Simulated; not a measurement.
# Pd2Gd3AuMg3, r2SCAN: a self-consistent calculation at fixed positions

Program: an electronic-structure code (development build), plane waves with its own PAW datasets. The cell is a crystal's, with a point defect. It was generated, and needn't be a real material.

## Input

Lengths are in Å, energies in eV and positions fractional. Keys for the starting density, mixing and convergence are left out.

```yaml
crystal:
  lattice:
    - [7.455878, -0.100354, 0.178102]
    - [-3.814848, 6.521736, -0.067018]
    - [0.095949, 0.013706, 3.957411]
  atoms:
    - { symbol: Pd, position: [0.335988, 0.701986, 0.52806] }
    - { symbol: Pd, position: [0.63468, 0.31554, 0.47032] }
    - { symbol: Gd, position: [0.438536, 0.012219, 0.962894] }
    - { symbol: Gd, position: [0.612195, 0.584394, 0.990525] }
    - { symbol: Gd, position: [0.017199, 0.443949, 0.966968] }
    - { symbol: Au, position: [0.984473, 0.994506, 0.957749] }
    - { symbol: Mg, position: [0.760916, 0.017901, 0.451683] }
    - { symbol: Mg, position: [0.250444, 0.193914, 0.474769] }
    - { symbol: Mg, position: [0.985376, 0.755246, 0.44106] }
kpoints:
  mp_grid: { grid: [3, 3, 5], shift: [0.5, 0.0, 0.5] }
magnetization:
  spin_polarized: false
scf:
  occupations: { method: fermi_dirac, width: 0.0597 }
  lower_state_search: standard
hamiltonian:
  pseudopotentials: { kind: paw }
  xc: r2scan
basis:
  ecutwfc: 500
```

## Result

- Free energy: -60933.6245 eV per cell, -6770.4027 eV per atom (its zero depends on the PAW datasets)
- Energy extrapolated to zero smearing: -60933.5593 eV per cell
- Valence electrons: 139
- k-points at the start of the run: 23
- Spin: not polarised

Electrons near each atom are the smooth valence density's integral over a sphere (radii in Å: Pd 1.40, Gd 1.40, Au 1.40, Mg 1.40). The spheres may overlap, only waves up to 11 Å⁻¹ are summed, and the values aren't ionic charges.

| Atom | Electrons |
|---|---|
| Pd 1 | 17.42 |
| Pd 2 | 17.53 |
| Gd 3 | 16.01 |
| Gd 4 | 15.91 |
| Gd 5 | 15.88 |
| Au 6 | 18.12 |
| Mg 7 | 9.17 |
| Mg 8 | 9.21 |
| Mg 9 | 9.18 |

Long-wave Fourier components of the smooth valence density, as its integral over the cell times exp(-iG·r), in electrons:

| h k l | d, Å | Re | Im |
|---|---|---|---|
| 1 -1 0 | 6.532 | -4.16 | -7.46 |
| 0 1 0 | 6.470 | 5.52 | 2.09 |
| 1 0 0 | 6.380 | -3.51 | 3.24 |
| 0 0 1 | 3.954 | 1.19 | 3.48 |
| 1 -2 0 | 3.777 | 22.3 | -1.57 |
| 2 -1 0 | 3.724 | 20.8 | 19.4 |
| 1 1 0 | 3.689 | 13.5 | -2.80 |
| 1 -1 1 | 3.441 | 5.27 | 0.87 |
| 1 0 1 | 3.431 | 17.6 | 4.65 |
| 0 1 1 | 3.386 | -0.39 | 2.55 |
| 0 1 -1 | 3.362 | 4.42 | 0.96 |
| 1 -1 -1 | 3.326 | 14.3 | 5.41 |
| 1 0 -1 | 3.295 | 6.18 | 3.92 |
| 2 -2 0 | 3.266 | 18.4 | -12.4 |

This state isn't known to be the ground state.
